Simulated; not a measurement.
# O6Ba2CCo, PBE +U: a self-consistent calculation at fixed positions

Program: an electronic-structure code (development build), plane waves with its own PAW datasets. The cell is a known structure type with other elements put in, then strained and with its atoms displaced. It was generated, and needn't be a real material.

## Input

Lengths are in Å, energies in eV and positions fractional. Keys for the starting density, mixing and convergence are left out.

```yaml
crystal:
  lattice:
    - [0.017747, 3.812543, 3.798292]
    - [3.872576, -0.018716, 3.834755]
    - [4.033613, 4.010042, -0.179753]
  atoms:
    - { symbol: O, position: [0.795878, 0.265258, 0.281903] }
    - { symbol: O, position: [0.283119, 0.759521, 0.239973] }
    - { symbol: O, position: [0.241113, 0.748608, 0.746159] }
    - { symbol: O, position: [0.69757, 0.276409, 0.735032] }
    - { symbol: O, position: [0.247885, 0.275622, 0.699763] }
    - { symbol: O, position: [0.730626, 0.783106, 0.250213] }
    - { symbol: Ba, position: [0.251496, 0.209015, 0.287609] }
    - { symbol: Ba, position: [0.74358, 0.741982, 0.728829] }
    - { symbol: C, position: [0.467777, 0.50431, 0.498281] }
    - { symbol: Co, position: [0.016534, 0.967729, 0.002283], spin: 3.0 }
kpoints:
  mp_grid: { grid: [4, 4, 4], shift: [0.0, 0.5, 0.5] }
magnetization:
  spin_polarized: true
scf:
  occupations: { method: fermi_dirac }
hamiltonian:
  pseudopotentials: { kind: paw }
  xc: pbe
  hubbard:
    projectors: all-electron-ortho-atomic
    sites: [{ species: Co, l: d, u_eff: 3.06 }]
basis:
  ecutwfc: 420
```

## Result

- Free energy: -20672.3708 eV per cell, -2067.2371 eV per atom (its zero depends on the PAW datasets)
- Energy extrapolated to zero smearing: -20672.2824 eV per cell
- Valence electrons: 77
- k-points at the start of the run: 32
- Spin: collinear
- Total spin moment of the cell: about 4.3 μB

Electrons near each atom are the smooth valence density's integral over a sphere (radii in Å: O 0.95, Ba 1.40, C 1.06, Co 1.39). The spheres may overlap, only waves up to 11 Å⁻¹ are summed, and the values aren't ionic charges. The spin moments are the program's own, from other spheres that don't overlap.

| Atom | Electrons | Spin moment, μB |
|---|---|---|
| O 1 | 5.52 | 0.20 |
| O 2 | 5.60 | 0.09 |
| O 3 | 5.59 | 0.24 |
| O 4 | 5.49 | 0.31 |
| O 5 | 5.59 | 0.13 |
| O 6 | 5.58 | 0.32 |
| Ba 7 | 7.56 | 0.01 |
| Ba 8 | 7.46 | 0.01 |
| C 9 | 3.22 | 0.05 |
| Co 10 | 16.84 | 2.48 |

Eigenvalues of the Hubbard occupation matrices (spin up; spin down):

- Co 10 3d: 0.93 0.96 1.00 1.00 1.00; 0.20 0.28 0.34 0.49 0.96

Long-wave Fourier components of the smooth valence density, as its integral over the cell times exp(-iG·r), in electrons:

| h k l | d, Å | Re | Im |
|---|---|---|---|
| 0 0 1 | 4.738 | 6.34 | -0.33 |
| 0 1 0 | 4.488 | 11.6 | 3.19 |
| 1 1 1 | 4.457 | 8.32 | 1.74 |
| 1 0 0 | 4.431 | 9.65 | -2.49 |
| 0 1 1 | 3.939 | 15.9 | 2.21 |
| 1 0 1 | 3.913 | 15.8 | -1.80 |
| 1 1 0 | 3.900 | 15.5 | -0.79 |
| 0 1 -1 | 2.840 | 11.5 | 8.66 |
| 1 1 2 | 2.839 | 12.2 | 4.88 |
| 1 0 -1 | 2.821 | 11.1 | 0.53 |
| 1 2 1 | 2.725 | 11.0 | 7.83 |
| 1 -1 0 | 2.717 | 10.4 | -2.64 |
| 2 1 1 | 2.691 | 10.0 | -2.90 |
| 0 1 2 | 2.437 | 10.2 | 1.17 |

This state isn't known to be the ground state.
